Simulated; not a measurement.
# Pd3BTb, PBE: a self-consistent calculation at fixed positions

Program: an electronic-structure code (development build), plane waves with its own PAW datasets. The cell is a known structure type with other elements put in, then strained and with its atoms displaced. It was generated, and needn't be a real material.

## Input

Lengths are in Å, energies in eV and positions fractional. Keys for the starting density, mixing and convergence are left out.

```yaml
crystal:
  lattice:
    - [4.36741, 0.012088, -0.195193]
    - [0.012088, 4.33829, -0.06905]
    - [-0.195193, -0.06905, 4.196071]
  atoms:
    - { symbol: Pd, position: [0.016219, 0.509994, 0.504691] }
    - { symbol: Pd, position: [0.517598, 0.994972, 0.499251] }
    - { symbol: Pd, position: [0.491079, 0.473556, 0.001242] }
    - { symbol: B, position: [0.515259, 0.498452, 0.475365] }
    - { symbol: Tb, position: [0.997736, 0.996398, 0.993452] }
kpoints:
  mp_grid: { grid: [4, 4, 4], shift: [0.5, 0.5, 0.5] }
magnetization:
  spin_polarized: false
scf:
  occupations: { method: fermi_dirac }
  lower_state_search: "off"
hamiltonian:
  pseudopotentials: { kind: paw }
  xc: pbe
basis:
  ecutwfc: 420
```

## Result

- Free energy: -31015.8844 eV per cell, -6203.1769 eV per atom (its zero depends on the PAW datasets)
- Energy extrapolated to zero smearing: -31015.4171 eV per cell
- Valence electrons: 76
- k-points at the start of the run: 32
- Spin: not polarised

Electrons near each atom are the smooth valence density's integral over a sphere (radii in Å: Pd 1.40, B 1.15, Tb 1.40). The spheres may overlap, only waves up to 11 Å⁻¹ are summed, and the values aren't ionic charges.

| Atom | Electrons |
|---|---|
| Pd 1 | 17.44 |
| Pd 2 | 17.45 |
| Pd 3 | 17.53 |
| B 4 | 3.13 |
| Tb 5 | 16.90 |

Long-wave Fourier components of the smooth valence density, as its integral over the cell times exp(-iG·r), in electrons:

| h k l | d, Å | Re | Im |
|---|---|---|---|
| 1 0 0 | 4.354 | -1.91 | -0.28 |
| 0 1 0 | 4.337 | -1.73 | -0.72 |
| 0 0 1 | 4.182 | -1.91 | 0.52 |
| 1 0 -1 | 3.163 | 1.35 | -2.01 |
| 1 1 0 | 3.078 | 1.24 | 5.83 |
| 1 -1 0 | 3.067 | 1.39 | 0.60 |
| 0 1 -1 | 3.059 | 1.53 | -3.22 |
| 0 1 1 | 2.963 | 1.36 | -2.33 |
| 1 0 1 | 2.888 | 1.27 | 0.47 |
| 1 1 -1 | 2.588 | 39.4 | 0.32 |
| 1 -1 -1 | 2.524 | 38.7 | -2.78 |
| 1 -1 1 | 2.426 | 37.1 | -2.83 |
| 1 1 1 | 2.382 | 36.1 | 0.14 |
| 2 0 0 | 2.177 | 33.7 | -2.46 |

This state isn't known to be the ground state.
